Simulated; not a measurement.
# Br6C2H2, r2SCAN: a self-consistent calculation at fixed positions

Program: an electronic-structure code (development build), plane waves with its own PAW datasets. The cell is strained, with displaced atoms. It was generated, and needn't be a real material.

## Input

Lengths are in Å, energies in eV and positions fractional. Keys for the starting density, mixing and convergence are left out.

```yaml
crystal:
  lattice:
    - [3.315533, 5.504831, -0.038072]
    - [-3.048113, 5.350436, 0.106563]
    - [-0.166643, 0.045561, 7.100544]
  atoms:
    - { symbol: Br, position: [0.694792, 0.94038, 0.004205] }
    - { symbol: Br, position: [0.054425, 0.626507, 0.502879] }
    - { symbol: Br, position: [0.353193, 0.702068, 0.004178] }
    - { symbol: Br, position: [0.317231, 0.049667, 0.504405] }
    - { symbol: Br, position: [0.937672, 0.367229, 0.005951] }
    - { symbol: Br, position: [0.62244, 0.317094, 0.505195] }
    - { symbol: C, position: [0.657701, 0.665276, 0.086996] }
    - { symbol: C, position: [0.319274, 0.335618, 0.578528] }
    - { symbol: H, position: [0.670167, 0.669316, 0.226423] }
    - { symbol: H, position: [0.331406, 0.322035, 0.72929] }
kpoints:
  mp_grid: { grid: [3, 4, 3], shift: [0.5, 0.5, 0.5] }
magnetization:
  spin_polarized: false
scf:
  occupations: { method: fermi_dirac }
  lower_state_search: "off"
hamiltonian:
  pseudopotentials: { kind: paw }
  xc: r2scan
basis:
  ecutwfc: 500
```

## Result

- Free energy: -17291.5833 eV per cell, -1729.1583 eV per atom (its zero depends on the PAW datasets)
- Energy extrapolated to zero smearing: -17291.5833 eV per cell
- Valence electrons: 52
- k-points at the start of the run: 18
- Spin: not polarised

Electrons near each atom are the smooth valence density's integral over a sphere (radii in Å: Br 1.40, C 1.06, H 0.66). The spheres may overlap, only waves up to 11 Å⁻¹ are summed, and the values aren't ionic charges.

| Atom | Electrons |
|---|---|
| Br 1 | 6.24 |
| Br 2 | 6.32 |
| Br 3 | 6.17 |
| Br 4 | 6.28 |
| Br 5 | 6.17 |
| Br 6 | 6.16 |
| C 7 | 4.17 |
| C 8 | 4.23 |
| H 9 | 1.01 |
| H 10 | 0.91 |

Long-wave Fourier components of the smooth valence density, as its integral over the cell times exp(-iG·r), in electrons:

| h k l | d, Å | Re | Im |
|---|---|---|---|
| 0 0 1 | 7.094 | -0.08 | -0.23 |
| 1 0 0 | 5.603 | -5.13 | -0.34 |
| 1 1 0 | 5.422 | -5.33 | -0.21 |
| 0 1 0 | 5.367 | -5.09 | 0.34 |
| 1 0 -1 | 4.471 | -3.44 | 9.58 |
| 0 1 1 | 4.380 | 4.49 | 9.67 |
| 1 1 1 | 4.338 | -3.06 | -9.45 |
| 1 0 1 | 4.327 | 4.35 | 9.56 |
| 1 1 -1 | 4.279 | 4.57 | -9.14 |
| 0 1 -1 | 4.188 | -3.26 | 9.10 |
| 0 0 2 | 3.547 | 22.7 | -6.32 |
| 2 1 0 | 3.211 | -2.66 | 0.25 |
| 1 -1 0 | 3.176 | -2.89 | -0.13 |
| 1 2 0 | 3.077 | -1.89 | 0.04 |

This state isn't known to be the ground state.
